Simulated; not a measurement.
# AuBr, a composed functional: a self-consistent calculation at fixed positions

Program: an electronic-structure code (development build), plane waves with its own PAW datasets. The cell is a known structure type with other elements put in, then strained and with its atoms displaced. It was generated, and needn't be a real material.

## Input

Lengths are in Å, energies in eV and positions fractional. Keys for the starting density, mixing and convergence are left out.

```yaml
crystal:
  lattice:
    - [-0.030676, 2.795228, 2.784811]
    - [2.794531, -0.000659, 2.754794]
    - [2.822342, 2.793023, -0.02847]
  atoms:
    - { symbol: Au, position: [0.549632, 0.462396, 0.445741] }
    - { symbol: Br, position: [0.942828, 0.965447, 0.043169] }
kpoints:
  mp_grid: { grid: [6, 6, 6], shift: [0.5, 0.0, 0.0] }
magnetization:
  spin_polarized: false
scf:
  occupations: { method: cold, width: 0.0449 }
  lower_state_search: "off"
hamiltonian:
  pseudopotentials: { kind: paw }
  xc: { exchange: b88, correlation: lda }
basis:
  ecutwfc: 420
```

## Result

- Free energy: -16117.1729 eV per cell, -8058.5865 eV per atom (its zero depends on the PAW datasets)
- Energy extrapolated to zero smearing: -16117.1730 eV per cell
- Valence electrons: 26
- k-points at the start of the run: 108
- Spin: not polarised

Electrons near each atom are the smooth valence density's integral over a sphere (radii in Å: Au 1.40, Br 1.40). The spheres may overlap, only waves up to 11 Å⁻¹ are summed, and the values aren't ionic charges.

| Atom | Electrons |
|---|---|
| Au 1 | 17.84 |
| Br 2 | 6.23 |

Long-wave Fourier components of the smooth valence density, as its integral over the cell times exp(-iG·r), in electrons:

| h k l | d, Å | Re | Im |
|---|---|---|---|
| 1 0 0 | 3.258 | -8.92 | 5.01 |
| 0 0 1 | 3.255 | -8.71 | -5.08 |
| 0 1 0 | 3.212 | -8.98 | -2.22 |
| 1 1 1 | 3.211 | -8.96 | -2.30 |
| 0 1 1 | 2.823 | 11.9 | 5.98 |
| 1 0 1 | 2.795 | 13.5 | 0.53 |
| 1 1 0 | 2.784 | 13.0 | 0.48 |
| 1 0 -1 | 2.003 | 6.32 | -3.91 |
| 1 -1 0 | 1.987 | 6.76 | -3.58 |
| 1 1 2 | 1.985 | 6.53 | 4.05 |
| 2 1 1 | 1.973 | 7.54 | 0.11 |
| 0 1 -1 | 1.972 | 7.57 | -0.40 |
| 1 2 1 | 1.962 | 6.72 | 3.70 |
| 1 -1 -1 | 1.709 | -3.13 | 4.17 |

This state isn't known to be the ground state.
